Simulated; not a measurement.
# Se8Ga4Li4, r2SCAN: a self-consistent calculation at fixed positions

Program: an electronic-structure code (development build), plane waves with its own PAW datasets. The cell is a known structure type with other elements put in, at an estimated volume. It was generated, and needn't be a real material.

## Input

Lengths are in Å, energies in eV and positions fractional. Keys for the starting density, mixing and convergence are left out.

```yaml
crystal:
  lattice:
    - [6.995465, 0.0, 0.0]
    - [0.0, 8.474982, 0.0]
    - [0.0, 0.0, 6.688693]
  atoms:
    - { symbol: Se, position: [0.0637, 0.1152, 0.6337] }
    - { symbol: Se, position: [0.9363, 0.8848, 0.1337] }
    - { symbol: Se, position: [0.4363, 0.6152, 0.1337] }
    - { symbol: Se, position: [0.5637, 0.3848, 0.6337] }
    - { symbol: Se, position: [0.406, 0.1371, 0.1131] }
    - { symbol: Se, position: [0.594, 0.8629, 0.6131] }
    - { symbol: Se, position: [0.094, 0.6371, 0.6131] }
    - { symbol: Se, position: [0.906, 0.3629, 0.1131] }
    - { symbol: Ga, position: [0.0735, 0.1256, 0.0] }
    - { symbol: Ga, position: [0.9265, 0.8744, 0.5] }
    - { symbol: Ga, position: [0.4265, 0.6256, 0.5] }
    - { symbol: Ga, position: [0.5735, 0.3744, 0.0] }
    - { symbol: Li, position: [0.0849, 0.6188, 0.003] }
    - { symbol: Li, position: [0.9151, 0.3812, 0.503] }
    - { symbol: Li, position: [0.4151, 0.1188, 0.503] }
    - { symbol: Li, position: [0.5849, 0.8812, 0.003] }
kpoints:
  mp_grid: { grid: [3, 2, 3], shift: [0.0, 0.0, 0.5] }
magnetization:
  spin_polarized: false
scf:
  occupations: { method: fermi_dirac, width: 0.07 }
  lower_state_search: "off"
hamiltonian:
  pseudopotentials: { kind: paw }
  xc: r2scan
basis:
  ecutwfc: 500
```

## Result

- Free energy: -59823.3657 eV per cell, -3738.9604 eV per atom (its zero depends on the PAW datasets)
- Energy extrapolated to zero smearing: -59823.3657 eV per cell
- Valence electrons: 192
- k-points at the start of the run: 8
- Spin: not polarised

Electrons near each atom are the smooth valence density's integral over a sphere (radii in Å: Se 1.40, Ga 1.40, Li 1.40). The spheres may overlap, only waves up to 11 Å⁻¹ are summed, and the values aren't ionic charges.

| Atom | Electrons |
|---|---|
| Se 1 | 15.13 |
| Se 2 | 15.13 |
| Se 3 | 15.13 |
| Se 4 | 15.13 |
| Se 5 | 15.12 |
| Se 6 | 15.12 |
| Se 7 | 15.12 |
| Se 8 | 15.12 |
| Ga 9 | 12.07 |
| Ga 10 | 12.07 |
| Ga 11 | 12.07 |
| Ga 12 | 12.07 |
| Li 13 | 2.67 |
| Li 14 | 2.67 |
| Li 15 | 2.67 |
| Li 16 | 2.67 |

Long-wave Fourier components of the smooth valence density, as its integral over the cell times exp(-iG·r), in electrons:

| h k l | d, Å | Re | Im |
|---|---|---|---|
| 1 1 0 | 5.395 | 30.7 | 0.00 |
| 1 -1 0 | 5.395 | 30.7 | 0.00 |
| 0 1 1 | 5.250 | 0.00 | -32.6 |
| 0 1 -1 | 5.250 | 0.00 | -32.6 |
| 0 2 0 | 4.237 | -1.14 | 0.00 |
| 1 1 1 | 4.199 | -0.84 | -14.0 |
| 1 1 -1 | 4.199 | 0.84 | -14.0 |
| 1 -1 1 | 4.199 | -0.84 | -14.0 |
| 1 -1 -1 | 4.199 | 0.84 | -14.0 |
| 1 2 0 | 3.624 | -67.4 | 0.00 |
| 1 -2 0 | 3.624 | 67.4 | 0.00 |
| 2 0 0 | 3.498 | 78.6 | 0.00 |
| 0 0 2 | 3.344 | 47.6 | -92.9 |
| 2 1 0 | 3.233 | -5.91 | 0.00 |

This state isn't known to be the ground state.
